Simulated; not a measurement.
# Si2TbPd2, PBE: a self-consistent calculation at fixed positions

Program: an electronic-structure code (development build), plane waves with its own PAW datasets. The cell is a known structure type with other elements put in, then strained and with its atoms displaced. It was generated, and needn't be a real material.

## Input

Lengths are in Å, energies in eV and positions fractional. Keys for the starting density, mixing and convergence are left out.

```yaml
crystal:
  lattice:
    - [-0.025789, 4.098141, 0.007525]
    - [4.089912, -0.025789, -0.010478]
    - [2.04474, 2.027069, -4.986238]
  atoms:
    - { symbol: Si, position: [0.375707, 0.354002, 0.231942] }
    - { symbol: Si, position: [0.613703, 0.639625, 0.780108] }
    - { symbol: Tb, position: [0.002332, 0.012194, 0.009989] }
    - { symbol: Pd, position: [0.71821, 0.212489, 0.504619] }
    - { symbol: Pd, position: [0.225136, 0.744386, 0.515465] }
kpoints:
  mp_grid: { grid: [5, 5, 4], shift: [0.0, 0.0, 0.5] }
magnetization:
  spin_polarized: false
scf:
  occupations: { method: fermi_dirac }
  lower_state_search: "off"
hamiltonian:
  pseudopotentials: { kind: paw }
  xc: pbe
basis:
  ecutwfc: 420
```

## Result

- Free energy: -25160.0849 eV per cell, -5032.0170 eV per atom (its zero depends on the PAW datasets)
- Energy extrapolated to zero smearing: -25159.6577 eV per cell
- Valence electrons: 63
- k-points at the start of the run: 50
- Spin: not polarised

Electrons near each atom are the smooth valence density's integral over a sphere (radii in Å: Si 1.40, Tb 1.40, Pd 1.40). The spheres may overlap, only waves up to 11 Å⁻¹ are summed, and the values aren't ionic charges.

| Atom | Electrons |
|---|---|
| Si 1 | 3.80 |
| Si 2 | 3.89 |
| Tb 3 | 16.89 |
| Pd 4 | 17.63 |
| Pd 5 | 17.59 |

Long-wave Fourier components of the smooth valence density, as its integral over the cell times exp(-iG·r), in electrons:

| h k l | d, Å | Re | Im |
|---|---|---|---|
| 0 0 1 | 4.985 | -14.1 | 0.92 |
| 1 0 0 | 3.795 | 10.3 | -0.41 |
| 0 1 1 | 3.790 | 6.62 | -2.11 |
| 1 0 1 | 3.785 | 12.2 | -0.87 |
| 0 1 0 | 3.777 | 14.0 | -0.73 |
| 1 -1 0 | 2.913 | -9.37 | -0.24 |
| 1 1 1 | 2.877 | -8.60 | -7.24 |
| 1 0 -1 | 2.586 | 10.7 | 0.47 |
| 0 1 2 | 2.586 | 13.9 | -2.06 |
| 1 0 2 | 2.576 | 8.86 | -1.55 |
| 0 1 -1 | 2.573 | 9.67 | -0.37 |
| 1 -1 -1 | 2.522 | 29.9 | 3.35 |
| 1 -1 1 | 2.508 | 29.7 | -0.42 |
| 1 1 2 | 2.493 | 29.0 | 1.48 |

This state isn't known to be the ground state.
